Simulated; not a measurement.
# PdO2Ag2, revPBE with spin-orbit coupling: a self-consistent calculation at fixed positions

Program: an electronic-structure code (development build), plane waves with its own PAW datasets. The cell matches entry 1509691 of the Crystallography Open Database, at 1.038 times its volume per atom.

## Input

Lengths are in Å, energies in eV and positions fractional. Keys for the starting density, mixing and convergence are left out.

```yaml
crystal:
  lattice:
    - [0.0, 3.046108, 0.0]
    - [4.612889, 0.0, 0.0]
    - [2.306444, 1.523054, -5.01148]
  atoms:
    - { symbol: Pd, position: [0.0, 0.0, 0.0], spin: 1, spin_axis: [0.403, 0.26612, -0.87565] }
    - { symbol: O, position: [0.3627, 0.8627, 0.2746] }
    - { symbol: O, position: [0.6373, 0.1373, 0.7254] }
    - { symbol: Ag, position: [0.35758, 0.35758, 0.28484] }
    - { symbol: Ag, position: [0.64242, 0.64242, 0.71516] }
kpoints:
  mp_grid: { grid: [6, 4, 4], shift: [0.5, 0.0, 0.0] }
magnetization:
  noncollinear: true
  spin_orbit: true
scf:
  occupations: { method: fermi_dirac }
hamiltonian:
  pseudopotentials: { kind: paw_fr }
  xc: revpbe
basis:
  ecutwfc: 420
```

## Result

- Free energy: -23311.0114 eV per cell, -4662.2023 eV per atom (its zero depends on the PAW datasets)
- Energy extrapolated to zero smearing: -23311.0020 eV per cell
- Valence electrons: 68
- k-points at the start of the run: 48
- Spin: spinor wavefunctions, with every site's spin moment under 0.01 μB

Electrons near each atom are the smooth valence density's integral over a sphere (radii in Å: Pd 1.40, O 0.95, Ag 1.40). The spheres may overlap, only waves up to 11 Å⁻¹ are summed, and the values aren't ionic charges.

| Atom | Electrons |
|---|---|
| Pd 1 | 17.53 |
| O 2 | 5.58 |
| O 3 | 5.58 |
| Ag 4 | 17.93 |
| Ag 5 | 17.93 |

Long-wave Fourier components of the smooth valence density, as its integral over the cell times exp(-iG·r), in electrons:

| h k l | d, Å | Re | Im |
|---|---|---|---|
| 0 0 1 | 5.011 | 6.48 | 0.00 |
| 0 1 0 | 4.190 | 1.75 | 0.00 |
| 0 1 1 | 4.190 | 1.75 | 0.00 |
| 1 0 0 | 2.914 | -9.74 | 0.00 |
| 1 0 1 | 2.914 | -9.74 | 0.00 |
| 0 1 -1 | 2.706 | 24.5 | 0.00 |
| 0 1 2 | 2.706 | 24.5 | 0.00 |
| 1 1 1 | 2.542 | 24.3 | 0.00 |
| 1 -1 0 | 2.542 | 24.3 | 0.00 |
| 0 0 2 | 2.506 | -17.1 | 0.00 |
| 0 2 1 | 2.306 | 36.0 | 0.00 |
| 1 1 0 | 2.267 | 5.67 | 0.00 |
| 1 -1 1 | 2.267 | 5.67 | 0.00 |
| 1 1 2 | 2.267 | 5.67 | 0.00 |

This state isn't known to be the ground state.
